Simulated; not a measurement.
# ZrB2, BLYP: a self-consistent calculation at fixed positions

Program: an electronic-structure code (development build), plane waves with its own PAW datasets. The cell matches entry 1510857 of the Crystallography Open Database, at 0.966 times its volume per atom.

## Input

Lengths are in Å, energies in eV and positions fractional. Keys for the starting density, mixing and convergence are left out.

```yaml
crystal:
  lattice:
    - [3.13388418, 0.0, 0.0]
    - [-1.56694209, 2.71402279, 0.0]
    - [0.0, 0.0, 3.49274852]
  atoms:
    - { symbol: Zr, position: [0.0, 0.0, 0.0] }
    - { symbol: B, position: [0.3333, 0.6667, 0.5] }
    - { symbol: B, position: [0.6666, 0.3333, 0.5] }
kpoints:
  mp_grid: { grid: [7, 7, 5], shift: [0.0, 0.0, 0.5] }
magnetization:
  spin_polarized: false
scf:
  occupations: { method: methfessel_paxton, width: 0.048 }
  lower_state_search: "off"
hamiltonian:
  pseudopotentials: { kind: paw }
  xc: blyp
basis:
  ecutwfc: 420
```

## Result

- Free energy: -4511.6463 eV per cell, -1503.8821 eV per atom (its zero depends on the PAW datasets)
- Energy extrapolated to zero smearing: -4511.6464 eV per cell
- Valence electrons: 18
- k-points at the start of the run: 48
- Spin: not polarised

Electrons near each atom are the smooth valence density's integral over a sphere (radii in Å: Zr 1.40, B 1.15). The spheres may overlap, only waves up to 11 Å⁻¹ are summed, and the values aren't ionic charges.

| Atom | Electrons |
|---|---|
| Zr 1 | 10.46 |
| B 2 | 3.34 |
| B 3 | 3.34 |

Long-wave Fourier components of the smooth valence density, as its integral over the cell times exp(-iG·r), in electrons:

| h k l | d, Å | Re | Im |
|---|---|---|---|
| 0 0 1 | 3.493 | 3.56 | 0.00 |
| 1 0 0 | 2.714 | 3.98 | 0.00 |
| 1 -1 0 | 2.714 | 3.98 | 0.00 |
| 0 1 0 | 2.714 | 3.98 | 0.00 |
| 1 0 1 | 2.143 | 4.33 | 0.00 |
| 1 0 -1 | 2.143 | 4.33 | 0.00 |
| 1 -1 1 | 2.143 | 4.33 | 0.00 |
| 1 -1 -1 | 2.143 | 4.33 | 0.00 |
| 0 1 1 | 2.143 | 4.33 | 0.00 |
| 0 1 -1 | 2.143 | 4.33 | 0.00 |
| 0 0 2 | 1.746 | 2.85 | 0.00 |
| 2 -1 0 | 1.567 | 1.85 | 0.00 |
| 1 1 0 | 1.567 | 1.84 | 0.00 |
| 1 -2 0 | 1.567 | 1.84 | 0.00 |

This state isn't known to be the ground state.
